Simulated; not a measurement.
# Ru4PrGe4, LDA: a self-consistent calculation at fixed positions

Program: an electronic-structure code (development build), plane waves with its own PAW datasets. The cell is a crystal's, with a point defect. It was generated, and needn't be a real material.

## Input

Lengths are in Å, energies in eV and positions fractional. Keys for the starting density, mixing and convergence are left out.

```yaml
crystal:
  lattice:
    - [-2.275664, 2.1466, 5.24832]
    - [4.415411, -0.002166, -0.056893]
    - [2.271332, 6.407169, -5.236283]
  atoms:
    - { symbol: Ru, position: [0.123901, 0.249527, 0.624049] }
    - { symbol: Ru, position: [0.628942, 0.247726, 0.124793] }
    - { symbol: Ru, position: [0.372242, 0.745837, 0.870172] }
    - { symbol: Ru, position: [0.875093, 0.752159, 0.372842] }
    - { symbol: Pr, position: [0.006375, 0.001973, 0.00077] }
    - { symbol: Ge, position: [0.072456, 0.367814, 0.322415] }
    - { symbol: Ge, position: [0.565627, 0.376284, 0.811543] }
    - { symbol: Ge, position: [0.439161, 0.620208, 0.189449] }
    - { symbol: Ge, position: [0.937776, 0.619703, 0.69521] }
kpoints:
  mp_grid: { grid: [4, 5, 3], shift: [0.5, 0.0, 0.5] }
magnetization:
  spin_polarized: true
scf:
  occupations: { method: fermi_dirac }
hamiltonian:
  pseudopotentials: { kind: paw }
  xc: lda
basis:
  ecutwfc: 420
```

## Result

- Free energy: -46647.8549 eV per cell, -5183.0950 eV per atom (its zero depends on the PAW datasets)
- Energy extrapolated to zero smearing: -46647.5831 eV per cell
- Valence electrons: 133
- k-points at the start of the run: 30
- Spin: collinear
- Total spin moment of the cell: about 1.9 μB

Electrons near each atom are the smooth valence density's integral over a sphere (radii in Å: Ru 1.40, Pr 1.40, Ge 1.40). The spheres may overlap, only waves up to 11 Å⁻¹ are summed, and the values aren't ionic charges. The spin moments are the program's own, from other spheres that don't overlap.

| Atom | Electrons | Spin moment, μB |
|---|---|---|
| Ru 1 | 15.04 | -0.07 |
| Ru 2 | 15.06 | -0.08 |
| Ru 3 | 15.09 | -0.07 |
| Ru 4 | 15.01 | -0.09 |
| Pr 5 | 10.31 | 2.09 |
| Ge 6 | 13.18 | 0.00 |
| Ge 7 | 13.16 | 0.00 |
| Ge 8 | 13.14 | 0.00 |
| Ge 9 | 13.16 | 0.00 |

Long-wave Fourier components of the smooth valence density, as its integral over the cell times exp(-iG·r), in electrons:

| h k l | d, Å | Re | Im |
|---|---|---|---|
| 0 0 1 | 7.907 | 10.6 | 0.60 |
| 1 0 0 | 5.403 | 9.72 | -0.63 |
| 1 0 -1 | 5.216 | -43.3 | 0.38 |
| 1 -1 -1 | 4.103 | -24.1 | 0.44 |
| 0 1 0 | 4.028 | -23.7 | -0.89 |
| 1 0 1 | 3.961 | -23.1 | 1.36 |
| 0 0 2 | 3.953 | -24.3 | 1.70 |
| 1 -1 0 | 3.874 | 8.32 | 0.66 |
| 0 1 1 | 3.839 | 6.78 | -0.47 |
| 1 0 -2 | 3.746 | 7.11 | -1.69 |
| 1 -1 -2 | 3.448 | 6.54 | 0.33 |
| 0 1 -1 | 3.383 | 6.58 | 1.81 |
| 1 -1 1 | 3.073 | 5.44 | -3.46 |
| 0 1 2 | 3.070 | 5.61 | -2.76 |

This state isn't known to be the ground state. An open f shell has many self-consistent states, and a run often ends in a higher one.
